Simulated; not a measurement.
# K2S4Lu2, r2SCAN: a self-consistent calculation at fixed positions

Program: an electronic-structure code (development build), plane waves with its own PAW datasets. The cell is a known structure type with other elements put in, at an estimated volume, with no exact symmetry. It was generated, and needn't be a real material.

## Input

Lengths are in Å, energies in eV and positions fractional. Keys for the starting density, mixing and convergence are left out.

```yaml
crystal:
  lattice:
    - [3.4132536, 0.01019228, -0.0518304]
    - [-1.69779943, 2.95224867, 0.02755602]
    - [-0.25378803, 0.00927898, 17.02090618]
  atoms:
    - { symbol: K, position: [0.958056, 0.892125, 0.97589] }
    - { symbol: K, position: [0.949043, 0.070092, 0.480218] }
    - { symbol: S, position: [0.361827, 0.755389, 0.158155] }
    - { symbol: S, position: [0.727983, 0.339435, 0.651529] }
    - { symbol: S, position: [0.256126, 0.638272, 0.335404] }
    - { symbol: S, position: [0.667832, 0.293911, 0.833474] }
    - { symbol: Lu, position: [0.966292, 0.025956, 0.256907] }
    - { symbol: Lu, position: [0.989446, 0.996043, 0.732333] }
kpoints:
  mp_grid: { grid: [6, 6, 1], shift: [0.0, 0.0, 0.5] }
magnetization:
  spin_polarized: false
scf:
  occupations: { method: fermi_dirac }
  lower_state_search: "off"
hamiltonian:
  pseudopotentials: { kind: paw }
  xc: r2scan
basis:
  ecutwfc: 500
```

## Result

- Free energy: -36205.8727 eV per cell, -4525.7341 eV per atom (its zero depends on the PAW datasets)
- Energy extrapolated to zero smearing: -36205.8700 eV per cell
- Valence electrons: 92
- k-points at the start of the run: 20
- Spin: not polarised

Electrons near each atom are the smooth valence density's integral over a sphere (radii in Å: K 1.40, S 1.32, Lu 1.40). The spheres may overlap, only waves up to 11 Å⁻¹ are summed, and the values aren't ionic charges.

| Atom | Electrons |
|---|---|
| K 1 | 7.86 |
| K 2 | 7.87 |
| S 3 | 5.49 |
| S 4 | 5.77 |
| S 5 | 5.82 |
| S 6 | 5.53 |
| Lu 7 | 23.51 |
| Lu 8 | 23.44 |

Long-wave Fourier components of the smooth valence density, as its integral over the cell times exp(-iG·r), in electrons:

| h k l | d, Å | Re | Im |
|---|---|---|---|
| 0 0 1 | 17.015 | -4.05 | -0.01 |
| 0 0 2 | 8.508 | -40.4 | 0.62 |
| 0 0 3 | 5.672 | 9.53 | 1.98 |
| 0 0 4 | 4.254 | 38.2 | 10.4 |
| 0 0 5 | 3.403 | -13.3 | -1.79 |
| 1 0 0 | 2.963 | 40.0 | 7.92 |
| 0 1 0 | 2.957 | 38.7 | -1.49 |
| 1 -1 0 | 2.948 | 33.2 | 8.25 |
| 1 0 -1 | 2.932 | 1.78 | -1.12 |
| 1 -1 -1 | 2.918 | -13.6 | -7.15 |
| 0 1 1 | 2.914 | 2.14 | 5.42 |
| 0 1 -1 | 2.913 | -5.83 | 5.83 |
| 1 0 1 | 2.907 | -9.37 | -0.14 |
| 1 -1 1 | 2.892 | 10.5 | -4.23 |

This state isn't known to be the ground state.
